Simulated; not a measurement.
# VNi2Sn, PBE: a self-consistent calculation at fixed positions

Program: an electronic-structure code (development build), plane waves with its own PAW datasets. The cell is a known structure type with other elements put in, then strained and with its atoms displaced. It was generated, and needn't be a real material.

## Input

Lengths are in Å, energies in eV and positions fractional. Keys for the starting density, mixing and convergence are left out.

```yaml
crystal:
  lattice:
    - [0.001699, 3.008771, 3.00297]
    - [3.0135, -0.005329, 3.009998]
    - [3.009651, 3.01195, -0.00148]
  atoms:
    - { symbol: V, position: [0.508512, 0.512833, 0.503909] }
    - { symbol: Ni, position: [0.226951, 0.235083, 0.246524] }
    - { symbol: Ni, position: [0.772521, 0.73959, 0.752249] }
    - { symbol: Sn, position: [0.000684, 0.965715, 0.034487] }
kpoints:
  mp_grid: { grid: [5, 5, 5], shift: [0.5, 0.5, 0.5] }
magnetization:
  spin_polarized: false
scf:
  occupations: { method: fermi_dirac }
  lower_state_search: "off"
hamiltonian:
  pseudopotentials: { kind: paw }
  xc: pbe
basis:
  ecutwfc: 420
```

## Result

- Free energy: -20616.3868 eV per cell, -5154.0967 eV per atom (its zero depends on the PAW datasets)
- Energy extrapolated to zero smearing: -20616.3167 eV per cell
- Valence electrons: 63
- k-points at the start of the run: 63
- Spin: not polarised

Electrons near each atom are the smooth valence density's integral over a sphere (radii in Å: V 1.40, Ni 1.38, Sn 1.40). The spheres may overlap, only waves up to 11 Å⁻¹ are summed, and the values aren't ionic charges.

| Atom | Electrons |
|---|---|
| V 1 | 12.27 |
| Ni 2 | 17.96 |
| Ni 3 | 17.94 |
| Sn 4 | 12.66 |

Long-wave Fourier components of the smooth valence density, as the integral over the cell of the density times exp(-iG·r), in electrons:

| h k l | d, Å | Re | Im |
|---|---|---|---|
| 0 1 0 | 3.482 | 0.21 | 2.76 |
| 0 0 1 | 3.476 | 0.29 | -1.75 |
| 1 1 1 | 3.474 | -4.97 | 0.98 |
| 1 0 0 | 3.471 | 4.16 | 0.46 |
| 1 0 1 | 3.013 | -10.7 | -2.62 |
| 0 1 1 | 3.011 | -10.8 | -3.20 |
| 1 1 0 | 3.007 | -10.7 | -1.62 |
| 0 1 -1 | 2.131 | 33.2 | 3.68 |
| 1 -1 0 | 2.131 | 33.4 | -2.76 |
| 1 2 1 | 2.130 | 32.8 | 3.28 |
| 1 1 2 | 2.129 | 33.0 | -0.42 |
| 1 0 -1 | 2.126 | 33.4 | 0.96 |
| 2 1 1 | 2.126 | 32.3 | 0.48 |
| 1 -1 1 | 1.819 | 1.93 | -2.15 |

This state isn't known to be the ground state. Spin polarisation was switched off, and a magnetic state may lie much lower.
